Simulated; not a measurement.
# SnOYb3, PBE with spin-orbit coupling: a self-consistent calculation at fixed positions

Program: an electronic-structure code (development build), plane waves with its own PAW datasets. The cell matches entry 1535981 of the Crystallography Open Database, at 1.035 times its volume per atom.

## Input

Lengths are in Å, energies in eV and positions fractional. Keys for the starting density, mixing and convergence are left out.

```yaml
crystal:
  lattice:
    - [4.892692, 0.0, 0.0]
    - [0.0, 4.892692, 0.0]
    - [0.0, 0.0, 4.892692]
  atoms:
    - { symbol: Sn, position: [0.0, 0.0, 0.0] }
    - { symbol: O, position: [0.5, 0.5, 0.5] }
    - { symbol: Yb, position: [0.0, 0.5, 0.5], spin: 1, spin_axis: [0.0, 0.0, 1.0] }
    - { symbol: Yb, position: [0.5, 0.0, 0.5], spin: 1, spin_axis: [0.0, 0.0, 1.0] }
    - { symbol: Yb, position: [0.5, 0.5, 0.0], spin: 1, spin_axis: [0.0, 0.0, 1.0] }
kpoints:
  mp_grid: { grid: [4, 4, 4], shift: [0.5, 0.5, 0.5] }
magnetization:
  noncollinear: true
  spin_orbit: true
scf:
  occupations: { method: fermi_dirac }
hamiltonian:
  pseudopotentials: { kind: paw_fr }
  xc: pbe
basis:
  ecutwfc: 420
```

## Result

- Free energy: -48031.8974 eV per cell, -9606.3795 eV per atom (its zero depends on the PAW datasets)
- Energy extrapolated to zero smearing: -48031.7855 eV per cell
- Valence electrons: 92
- k-points at the start of the run: 6
- Spin: spinor wavefunctions, with every site's spin moment under 0.01 μB

Electrons near each atom are the smooth valence density's integral over a sphere (radii in Å: Sn 1.40, O 0.95, Yb 1.40). The spheres may overlap, only waves up to 11 Å⁻¹ are summed, and the values aren't ionic charges.

| Atom | Electrons |
|---|---|
| Sn 1 | 12.27 |
| O 2 | 5.65 |
| Yb 3 | 22.06 |
| Yb 4 | 22.06 |
| Yb 5 | 22.06 |

Long-wave Fourier components of the smooth valence density, as its integral over the cell times exp(-iG·r), in electrons:

| h k l | d, Å | Re | Im |
|---|---|---|---|
| 0 0 1 | 4.893 | -14.4 | 0.00 |
| 0 1 0 | 4.893 | -14.4 | 0.00 |
| 1 0 0 | 4.893 | -14.4 | 0.00 |
| 0 1 1 | 3.460 | -3.73 | 0.00 |
| 0 1 -1 | 3.460 | -3.73 | 0.00 |
| 1 0 1 | 3.460 | -3.73 | 0.00 |
| 1 0 -1 | 3.460 | -3.73 | 0.00 |
| 1 1 0 | 3.460 | -3.73 | 0.00 |
| 1 -1 0 | 3.460 | -3.73 | 0.00 |
| 1 1 1 | 2.825 | 50.9 | 0.00 |
| 1 1 -1 | 2.825 | 50.9 | 0.00 |
| 1 -1 1 | 2.825 | 50.9 | 0.00 |
| 1 -1 -1 | 2.825 | 50.9 | 0.00 |
| 0 0 2 | 2.446 | 53.5 | 0.00 |

This state isn't known to be the ground state.
